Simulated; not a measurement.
# Ca2CuO3, ωPBEh: a self-consistent calculation at fixed positions

Program: an electronic-structure code (development build), plane waves with its own PAW datasets. The cell matches entry 2002257 of the Crystallography Open Database, at 1.023 times its volume per atom.

## Input

Lengths are in Å, energies in eV and positions fractional. Keys for the starting density, mixing and convergence are left out.

```yaml
crystal:
  lattice:
    - [0.0, 0.0, 3.28332]
    - [0.0, -3.8072, 0.0]
    - [6.165166, 1.9036, -1.64166]
  atoms:
    - { symbol: Ca, position: [0.65, 0.15, 0.3], spin: 0.0 }
    - { symbol: Ca, position: [0.35, 0.85, 0.7], spin: 0.0 }
    - { symbol: Cu, position: [0.0, 0.5, 0.0], spin: 0.7 }
    - { symbol: O, position: [0.84, 0.34, 0.68], spin: 0.0 }
    - { symbol: O, position: [0.16, 0.66, 0.32], spin: 0.0 }
    - { symbol: O, position: [0.0, 0.0, 0.0], spin: 0.0 }
  symmetry: { detect: false, time_reversal: true }
kpoints:
  mp_grid: { grid: [3, 3, 2], shift: [0, 0, 0] }
magnetization:
  spin_polarized: true
scf:
  occupations: { method: fermi_dirac }
hamiltonian:
  pseudopotentials: { kind: paw }
  xc: wpbeh
basis:
  ecutwfc: 420
```

## Result

- Free energy: -11969.6933 eV per cell, -1994.9489 eV per atom (its zero depends on the PAW datasets)
- Energy extrapolated to zero smearing: -11969.6933 eV per cell
- Valence electrons: 57
- k-points at the start of the run: 10
- Spin: collinear
- Total spin moment of the cell: about 1.0 μB

Electrons near each atom are the smooth valence density's integral over a sphere (radii in Å: Ca 1.40, Cu 1.40, O 0.95). The spheres may overlap, only waves up to 11 Å⁻¹ are summed, and the values aren't ionic charges. The spin moments are the program's own, from other spheres that don't overlap.

| Atom | Electrons | Spin moment, μB |
|---|---|---|
| Ca 1 | 8.54 | 0.00 |
| Ca 2 | 8.54 | 0.00 |
| Cu 3 | 19.20 | 0.70 |
| O 4 | 5.70 | 0.09 |
| O 5 | 5.70 | 0.09 |
| O 6 | 5.76 | 0.11 |

Long-wave Fourier components of the smooth valence density, as its integral over the cell times exp(-iG·r), in electrons:

| h k l | d, Å | Re | Im |
|---|---|---|---|
| 0 0 1 | 6.165 | 13.2 | 0.00 |
| 0 1 0 | 3.638 | -8.24 | 0.00 |
| 0 1 -1 | 3.638 | -8.25 | 0.00 |
| 1 0 0 | 3.173 | 17.7 | 0.00 |
| 1 0 -1 | 3.173 | 17.7 | 0.00 |
| 0 0 2 | 3.083 | 3.89 | 0.00 |
| 0 1 1 | 2.793 | -11.0 | 0.00 |
| 0 1 -2 | 2.793 | -11.0 | 0.00 |
| 1 0 1 | 2.565 | 18.7 | 0.00 |
| 1 0 -2 | 2.565 | 18.7 | 0.00 |
| 1 1 -1 | 2.486 | -26.5 | 0.00 |
| 1 -1 0 | 2.486 | -26.5 | 0.00 |
| 1 1 0 | 2.306 | -3.11 | 0.00 |
| 1 1 -2 | 2.306 | -3.11 | 0.00 |

This state isn't known to be the ground state.
